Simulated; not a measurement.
# Cu, HSE06: a self-consistent calculation at fixed positions

Program: an electronic-structure code (development build), plane waves with its own PAW datasets. The cell is a known structure type with other elements put in, then strained and with its atoms displaced. It was generated, and needn't be a real material.

## Input

Lengths are in Å, energies in eV and positions fractional. Keys for the starting density, mixing and convergence are left out.

```yaml
crystal:
  lattice:
    - [0.057569, 1.709595, 1.747839]
    - [1.861149, -0.036393, 1.8418]
    - [1.814577, 1.756984, 0.01018]
  atoms:
    - { symbol: Cu, position: [0.967719, 0.011988, 0.009602] }
kpoints:
  mp_grid: { grid: [6, 5, 6], shift: [0, 0, 0] }
magnetization:
  spin_polarized: false
scf:
  occupations: { method: methfessel_paxton, width: 0.0222 }
hamiltonian:
  pseudopotentials: { kind: paw }
  xc: hse06
basis:
  ecutwfc: 420
```

## Result

The hybrid ran on the mesh above. Its free energy and density were then corrected to a 9×8×9 mesh, by adding the change that a PBE run showed between the two meshes.

- Free energy: -6624.1402 eV per cell, -6624.1402 eV per atom (its zero depends on the PAW datasets)
- Valence electrons: 19
- k-points at the start of the run: 92
- Spin: not polarised

Electrons near each atom are the smooth valence density's integral over a sphere (radii in Å: Cu 1.40). The spheres may overlap, only waves up to 11 Å⁻¹ are summed, and the values aren't ionic charges.

| Atom | Electrons |
|---|---|
| Cu 1 | 18.94 |

Long-wave Fourier components of the smooth valence density, as its integral over the cell times exp(-iG·r), in electrons:

| h k l | d, Å | Re | Im |
|---|---|---|---|
| 0 1 0 | 2.126 | 11.9 | -0.90 |
| 1 1 1 | 2.068 | 11.7 | 0.79 |
| 0 0 1 | 2.055 | 11.6 | -0.70 |
| 1 0 0 | 1.982 | 11.1 | 2.28 |
| 0 1 1 | 1.807 | 10.4 | -1.42 |
| 1 1 0 | 1.786 | 10.3 | 1.32 |
| 1 0 1 | 1.750 | 10.1 | 1.45 |
| 1 2 1 | 1.309 | 7.22 | -0.06 |
| 0 1 -1 | 1.281 | 6.99 | -0.10 |
| 1 1 2 | 1.262 | 6.83 | 0.05 |
| 1 -1 0 | 1.252 | 6.48 | 1.85 |
| 1 0 -1 | 1.235 | 6.36 | 1.72 |
| 2 1 1 | 1.221 | 6.24 | 1.73 |
| 1 2 0 | 1.108 | 5.41 | 0.28 |

This state isn't known to be the ground state.
